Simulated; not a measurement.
# ZrO3, PBE: a self-consistent calculation at fixed positions

Program: an electronic-structure code (development build), plane waves with its own PAW datasets. The system is an isolated atom, molecule or cluster in a periodic box.

## Input

Lengths are in Å, energies in eV and positions fractional. Keys for the starting density, mixing and convergence are left out.

```yaml
crystal:
  lattice:
    - [13.842339, 0.0, 0.0]
    - [0.0, 13.44614, 0.0]
    - [0.0, 0.0, 15.273698]
  atoms:
    - { symbol: Zr, position: [0.510582489, 0.553295295, 0.501359515] }
    - { symbol: O, position: [0.579490398, 0.54396639, 0.38110195] }
    - { symbol: O, position: [0.439993589, 0.567099818, 0.61889805] }
    - { symbol: O, position: [0.420509602, 0.432900182, 0.48542515] }
kpoints:
  mp_grid: { grid: [1, 1, 1], shift: [0.0, 0.0, 0.0] }
magnetization:
  spin_polarized: false
scf:
  occupations: { method: fermi_dirac }
  lower_state_search: "off"
hamiltonian:
  pseudopotentials: { kind: paw }
  xc: pbe
basis:
  ecutwfc: 420
```

## Result

- Free energy: -5879.4449 eV per cell, -1469.8612 eV per atom (its zero depends on the PAW datasets)
- Energy extrapolated to zero smearing: -5879.2829 eV per cell
- Valence electrons: 30
- k-points at the start of the run: 1
- Spin: not polarised

Electrons near each atom are the smooth valence density's integral over a sphere (radii in Å: Zr 1.40, O 0.95). The spheres may overlap, only waves up to 11 Å⁻¹ are summed, and the values aren't ionic charges.

| Atom | Electrons |
|---|---|
| Zr 1 | 10.08 |
| O 2 | 5.38 |
| O 3 | 5.38 |
| O 4 | 5.34 |

Long-wave Fourier components of the smooth valence density, as its integral over the cell times exp(-iG·r), in electrons:

| h k l | d, Å | Re | Im |
|---|---|---|---|
| 0 0 1 | 15.274 | -26.0 | -0.53 |
| 1 0 0 | 13.842 | -27.3 | -1.63 |
| 0 1 0 | 13.446 | -27.4 | 5.11 |
| 1 0 1 | 10.257 | 27.1 | 2.00 |
| 1 0 -1 | 10.257 | 20.4 | 1.57 |
| 0 1 1 | 10.092 | 22.8 | -3.19 |
| 0 1 -1 | 10.092 | 24.5 | -4.56 |
| 1 1 0 | 9.645 | 23.6 | -3.58 |
| 1 -1 0 | 9.645 | 26.2 | 6.19 |
| 1 1 1 | 8.155 | -22.6 | 3.20 |
| 1 1 -1 | 8.155 | -18.0 | 1.38 |
| 1 -1 1 | 8.155 | -26.9 | -6.93 |
| 1 -1 -1 | 8.155 | -19.0 | -3.60 |
| 0 0 2 | 7.637 | 16.4 | 1.00 |

This state isn't known to be the ground state.
